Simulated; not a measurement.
# Gd4In2Ge4, r2SCAN: a self-consistent calculation at fixed positions

Program: an electronic-structure code (development build), plane waves with its own PAW datasets. The cell is strained, with displaced atoms. It was generated, and needn't be a real material.

## Input

Lengths are in Å, energies in eV and positions fractional. Keys for the starting density, mixing and convergence are left out.

```yaml
crystal:
  lattice:
    - [7.341927, 0.026137, 0.026329]
    - [0.026137, 7.299652, -0.005663]
    - [0.015173, -0.003264, 4.216165]
  atoms:
    - { symbol: Gd, position: [0.182877, 0.648032, 0.489199] }
    - { symbol: Gd, position: [0.357745, 0.159902, 0.588607] }
    - { symbol: Gd, position: [0.819258, 0.3118, 0.501794] }
    - { symbol: Gd, position: [0.668691, 0.856825, 0.487251] }
    - { symbol: In, position: [0.002461, 0.989144, 0.006576] }
    - { symbol: In, position: [0.536279, 0.50926, 0.016728] }
    - { symbol: Ge, position: [0.389977, 0.857096, 0.014764] }
    - { symbol: Ge, position: [0.07658, 0.397637, 0.955004] }
    - { symbol: Ge, position: [0.620015, 0.107231, 0.017213] }
    - { symbol: Ge, position: [0.88487, 0.583517, 0.969373] }
kpoints:
  mp_grid: { grid: [3, 3, 4], shift: [0.5, 0.0, 0.5] }
magnetization:
  spin_polarized: true
scf:
  occupations: { method: fermi_dirac, width: 0.0137 }
hamiltonian:
  pseudopotentials: { kind: paw }
  xc: r2scan
basis:
  ecutwfc: 500
```

## Result

- Free energy: -65824.1423 eV per cell, -6582.4142 eV per atom (its zero depends on the PAW datasets)
- Energy extrapolated to zero smearing: -65824.1415 eV per cell
- Valence electrons: 154
- k-points at the start of the run: 18
- Spin: collinear
- Total spin moment of the cell: about 14.5 μB

Electrons near each atom are the smooth valence density's integral over a sphere (radii in Å: Gd 1.40, In 1.40, Ge 1.40). The spheres may overlap, only waves up to 11 Å⁻¹ are summed, and the values aren't ionic charges. The spin moments are the program's own, from other spheres that don't overlap.

| Atom | Electrons | Spin moment, μB |
|---|---|---|
| Gd 1 | 15.74 | -7.11 |
| Gd 2 | 15.79 | 7.06 |
| Gd 3 | 15.82 | 7.07 |
| Gd 4 | 15.82 | 7.07 |
| In 5 | 11.45 | 0.00 |
| In 6 | 11.57 | 0.00 |
| Ge 7 | 13.24 | -0.03 |
| Ge 8 | 13.70 | 0.00 |
| Ge 9 | 13.36 | -0.03 |
| Ge 10 | 13.70 | -0.01 |

Long-wave Fourier components of the smooth valence density, as its integral over the cell times exp(-iG·r), in electrons:

| h k l | d, Å | Re | Im |
|---|---|---|---|
| 1 0 0 | 7.342 | -2.49 | 7.09 |
| 0 1 0 | 7.300 | -0.49 | -0.74 |
| 1 1 0 | 5.195 | -16.6 | -0.96 |
| 1 -1 0 | 5.158 | -30.7 | 3.81 |
| 0 0 1 | 4.216 | 13.4 | 6.86 |
| 2 0 0 | 3.671 | 2.38 | -0.83 |
| 1 0 1 | 3.667 | 8.98 | 4.55 |
| 0 1 -1 | 3.653 | -11.5 | 4.56 |
| 0 2 0 | 3.650 | 6.11 | -1.01 |
| 0 1 1 | 3.648 | 4.28 | 0.72 |
| 1 0 -1 | 3.645 | -1.77 | -0.56 |
| 2 1 0 | 3.289 | 6.05 | -1.45 |
| 1 1 1 | 3.280 | 3.53 | -20.9 |
| 1 2 0 | 3.277 | -4.07 | 7.57 |

This state isn't known to be the ground state.
